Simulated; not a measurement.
# F6MnZn, r2SCAN +U: a self-consistent calculation at fixed positions

Program: an electronic-structure code (development build), plane waves with its own PAW datasets. The cell is a known structure type with other elements put in, at an estimated volume. It was generated, and needn't be a real material.

## Input

Lengths are in Å, energies in eV and positions fractional. Keys for the starting density, mixing and convergence are left out.

```yaml
crystal:
  lattice:
    - [4.92323035, 0.0, 0.0]
    - [-2.46161518, 4.26364478, 0.0]
    - [0.0, -2.84242687, 4.56512526]
  atoms:
    - { symbol: F, position: [0.2385, 0.857, 0.7855] }
    - { symbol: F, position: [0.9285, 0.167, 0.7855] }
    - { symbol: F, position: [0.6185, 0.547, 0.7855] }
    - { symbol: F, position: [0.7615, 0.143, 0.2145] }
    - { symbol: F, position: [0.0715, 0.833, 0.2145] }
    - { symbol: F, position: [0.3815, 0.453, 0.2145] }
    - { symbol: Mn, position: [0.0, 0.0, 0.0] }
    - { symbol: Zn, position: [0.5, 0.0, 0.5] }
kpoints:
  mp_grid: { grid: [5, 5, 4], shift: [0.0, 0.0, 0.5] }
magnetization:
  spin_polarized: true
scf:
  occupations: { method: fermi_dirac }
hamiltonian:
  pseudopotentials: { kind: paw }
  xc: r2scan
  hubbard:
    projectors: all-electron-ortho-atomic
    sites: [{ species: Mn, l: d, u: 2.34, j: 0.84 }]
basis:
  ecutwfc: 500
```

## Result

- Free energy: -12090.8677 eV per cell, -1511.3585 eV per atom (its zero depends on the PAW datasets)
- Energy extrapolated to zero smearing: -12090.8677 eV per cell
- Valence electrons: 69
- k-points at the start of the run: 50
- Spin: collinear
- Total spin moment of the cell: about 3.0 μB

Electrons near each atom are the smooth valence density's integral over a sphere (radii in Å: F 0.96, Mn 1.40, Zn 1.40). The spheres may overlap, only waves up to 11 Å⁻¹ are summed, and the values aren't ionic charges. The spin moments are the program's own, from other spheres that don't overlap.

| Atom | Electrons | Spin moment, μB |
|---|---|---|
| F 1 | 6.74 | 0.03 |
| F 2 | 6.74 | 0.03 |
| F 3 | 6.74 | 0.03 |
| F 4 | 6.74 | 0.03 |
| F 5 | 6.74 | 0.03 |
| F 6 | 6.74 | 0.03 |
| Mn 7 | 16.37 | 2.41 |
| Zn 8 | 10.93 | 0.00 |

Eigenvalues of the Hubbard occupation matrices (spin up; spin down):

- Mn 7 3d: 0.37 0.37 0.99 0.99 0.99; 0.13 0.13 0.13 0.32 0.32

Long-wave Fourier components of the smooth valence density, as its integral over the cell times exp(-iG·r), in electrons:

| h k l | d, Å | Re | Im |
|---|---|---|---|
| 0 0 1 | 4.565 | 10.8 | 0.00 |
| 0 1 -1 | 4.071 | 5.10 | 0.00 |
| 1 0 0 | 4.071 | 5.10 | 0.00 |
| 1 -1 0 | 4.071 | 5.10 | 0.00 |
| 0 1 0 | 3.619 | 21.9 | 0.00 |
| 1 -1 1 | 3.619 | 21.9 | 0.00 |
| 1 0 -1 | 3.619 | 21.9 | 0.00 |
| 0 1 -2 | 2.670 | 16.5 | 0.00 |
| 1 0 1 | 2.670 | 16.5 | 0.00 |
| 1 -1 -1 | 2.670 | 16.5 | 0.00 |
| 1 1 -1 | 2.462 | 2.23 | 0.00 |
| 1 -2 1 | 2.462 | 2.23 | 0.00 |
| 2 -1 0 | 2.462 | 2.23 | 0.00 |
| 0 1 1 | 2.304 | -0.37 | 0.00 |

This state isn't known to be the ground state.
